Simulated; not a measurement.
# O8La4AuLi, PBE: a self-consistent calculation at fixed positions

Program: an electronic-structure code (development build), plane waves with its own PAW datasets. The cell is strained, with displaced atoms. It was generated, and needn't be a real material.

## Input

Lengths are in Å, energies in eV and positions fractional. Keys for the starting density, mixing and convergence are left out.

```yaml
crystal:
  lattice:
    - [-5.834077, 0.008464, 0.063095]
    - [0.008455, -5.690361, 0.018795]
    - [-0.072409, 2.824849, 6.279399]
  atoms:
    - { symbol: O, position: [0.750715, 0.771795, 0.993712] }
    - { symbol: O, position: [0.270534, 0.241971, 0.998952] }
    - { symbol: O, position: [0.76133, 0.236283, 0.984481] }
    - { symbol: O, position: [0.267168, 0.742644, 0.003524] }
    - { symbol: La, position: [0.997273, 0.126783, 0.301177] }
    - { symbol: La, position: [0.999514, 0.870132, 0.706047] }
    - { symbol: La, position: [0.499667, 0.348725, 0.69561] }
    - { symbol: La, position: [0.487188, 0.66347, 0.313131] }
    - { symbol: Au, position: [0.500213, 0.99558, 0.01102] }
    - { symbol: O, position: [0.752885, 0.024367, 0.505841] }
    - { symbol: O, position: [0.247652, 0.498808, 0.501742] }
    - { symbol: O, position: [0.235581, 0.015212, 0.495895] }
    - { symbol: O, position: [0.783197, 0.470539, 0.499875] }
    - { symbol: Li, position: [0.982899, 0.489475, 0.002792] }
kpoints:
  mp_grid: { grid: [3, 4, 3], shift: [0.0, 0.0, 0.0] }
magnetization:
  spin_polarized: false
scf:
  occupations: { method: fermi_dirac }
  lower_state_search: "off"
hamiltonian:
  pseudopotentials: { kind: paw }
  xc: pbe
basis:
  ecutwfc: 420
```

## Result

- Free energy: -42911.1364 eV per cell, -3065.0812 eV per atom (its zero depends on the PAW datasets)
- Energy extrapolated to zero smearing: -42911.1364 eV per cell
- Valence electrons: 114
- k-points at the start of the run: 19
- Spin: not polarised

Electrons near each atom are the smooth valence density's integral over a sphere (radii in Å: O 0.95, La 1.40, Au 1.40, Li 1.40). The spheres may overlap, only waves up to 11 Å⁻¹ are summed, and the values aren't ionic charges.

| Atom | Electrons |
|---|---|
| O 1 | 5.70 |
| O 2 | 5.65 |
| O 3 | 5.62 |
| O 4 | 5.65 |
| La 5 | 8.45 |
| La 6 | 8.26 |
| La 7 | 8.31 |
| La 8 | 8.23 |
| Au 9 | 18.42 |
| O 10 | 5.74 |
| O 11 | 5.69 |
| O 12 | 5.75 |
| O 13 | 5.68 |
| Li 14 | 3.09 |

Long-wave Fourier components of the smooth valence density, as the integral over the cell of the density times exp(-iG·r), in electrons:

| h k l | d, Å | Re | Im |
|---|---|---|---|
| 0 0 1 | 6.288 | 7.98 | -0.12 |
| 1 0 0 | 5.833 | -12.9 | -0.22 |
| 0 1 0 | 5.197 | 16.8 | -1.91 |
| 0 1 -1 | 5.171 | 12.8 | 4.06 |
| 1 0 1 | 4.323 | -15.7 | 1.46 |
| 1 0 -1 | 4.231 | -12.6 | -0.33 |
| 1 1 0 | 3.892 | -0.25 | 0.25 |
| 1 -1 1 | 3.892 | -1.61 | 2.28 |
| 1 -1 0 | 3.869 | -3.68 | 2.57 |
| 1 1 -1 | 3.847 | -4.01 | -0.55 |
| 0 1 1 | 3.385 | 13.0 | 0.98 |
| 0 1 -2 | 3.364 | 10.5 | -0.69 |
| 0 0 2 | 3.144 | 37.4 | -0.12 |
| 1 1 1 | 2.948 | -28.8 | 1.39 |

This state isn't known to be the ground state.
